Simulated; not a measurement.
# BaY2NiO5, a composed functional: a self-consistent calculation at fixed positions

Program: an electronic-structure code (development build), plane waves with its own PAW datasets. The cell is disordered. It was generated, and needn't be a real material.

## Input

Lengths are in Å, energies in eV and positions fractional. Keys for the starting density, mixing and convergence are left out.

```yaml
crystal:
  lattice:
    - [5.857633, -1.098591, -0.713363]
    - [-0.139056, 4.976774, 0.882407]
    - [-0.142838, 0.273308, 4.399042]
  atoms:
    - { symbol: Ba, position: [0.115185, 0.677586, 0.469308] }
    - { symbol: "Y", position: [0.705134, 0.958284, 0.062444] }
    - { symbol: "Y", position: [0.418509, 0.363217, 0.144084] }
    - { symbol: Ni, position: [0.58894, 0.665409, 0.61438] }
    - { symbol: O, position: [0.540599, 0.268163, 0.677164] }
    - { symbol: O, position: [0.986946, 0.987585, 0.739969] }
    - { symbol: O, position: [0.236841, 0.218756, 0.609054] }
    - { symbol: O, position: [0.993848, 0.179846, 0.390014] }
    - { symbol: O, position: [0.045204, 0.256335, 0.897825] }
kpoints:
  mp_grid: { grid: [3, 4, 4], shift: [0.5, 0.0, 0.5] }
magnetization:
  spin_polarized: false
scf:
  occupations: { method: gaussian, width: 0.1681 }
  lower_state_search: "off"
hamiltonian:
  pseudopotentials: { kind: paw }
  xc: { exchange: { rpbe: 0.75, rpw86: 0.25 }, correlation: pbe }
basis:
  ecutwfc: 420
```

## Result

- Free energy: -22386.8102 eV per cell, -2487.4234 eV per atom (its zero depends on the PAW datasets)
- Energy extrapolated to zero smearing: -22386.7770 eV per cell
- Valence electrons: 80
- k-points at the start of the run: 24
- Spin: not polarised

Electrons near each atom are the smooth valence density's integral over a sphere (radii in Å: Ba 1.40, Y 1.40, Ni 1.38, O 0.95). The spheres may overlap, only waves up to 11 Å⁻¹ are summed, and the values aren't ionic charges.

| Atom | Electrons |
|---|---|
| Ba 1 | 7.59 |
| Y 2 | 9.18 |
| Y 3 | 9.12 |
| Ni 4 | 17.90 |
| O 5 | 5.66 |
| O 6 | 5.65 |
| O 7 | 5.68 |
| O 8 | 5.66 |
| O 9 | 5.65 |

Long-wave Fourier components of the smooth valence density, as its integral over the cell times exp(-iG·r), in electrons:

| h k l | d, Å | Re | Im |
|---|---|---|---|
| 1 0 0 | 5.807 | -7.26 | 3.12 |
| 0 1 0 | 4.816 | -0.71 | -4.60 |
| 0 0 1 | 4.257 | -12.5 | 13.5 |
| 1 -1 0 | 4.130 | 27.7 | 13.9 |
| 1 0 -1 | 3.637 | 5.97 | 6.26 |
| 0 1 1 | 3.579 | 4.46 | -10.0 |
| 1 -1 -1 | 3.443 | -6.93 | -7.31 |
| 1 1 0 | 3.392 | 1.20 | -4.10 |
| 1 0 1 | 3.261 | -0.18 | -1.28 |
| 0 1 -1 | 2.905 | 10.1 | -7.70 |
| 2 0 0 | 2.903 | 16.3 | -17.6 |
| 1 1 1 | 2.762 | 8.27 | 13.1 |
| 2 -1 0 | 2.737 | -16.0 | 7.02 |
| 1 -1 1 | 2.642 | -6.41 | 12.2 |

This state isn't known to be the ground state.
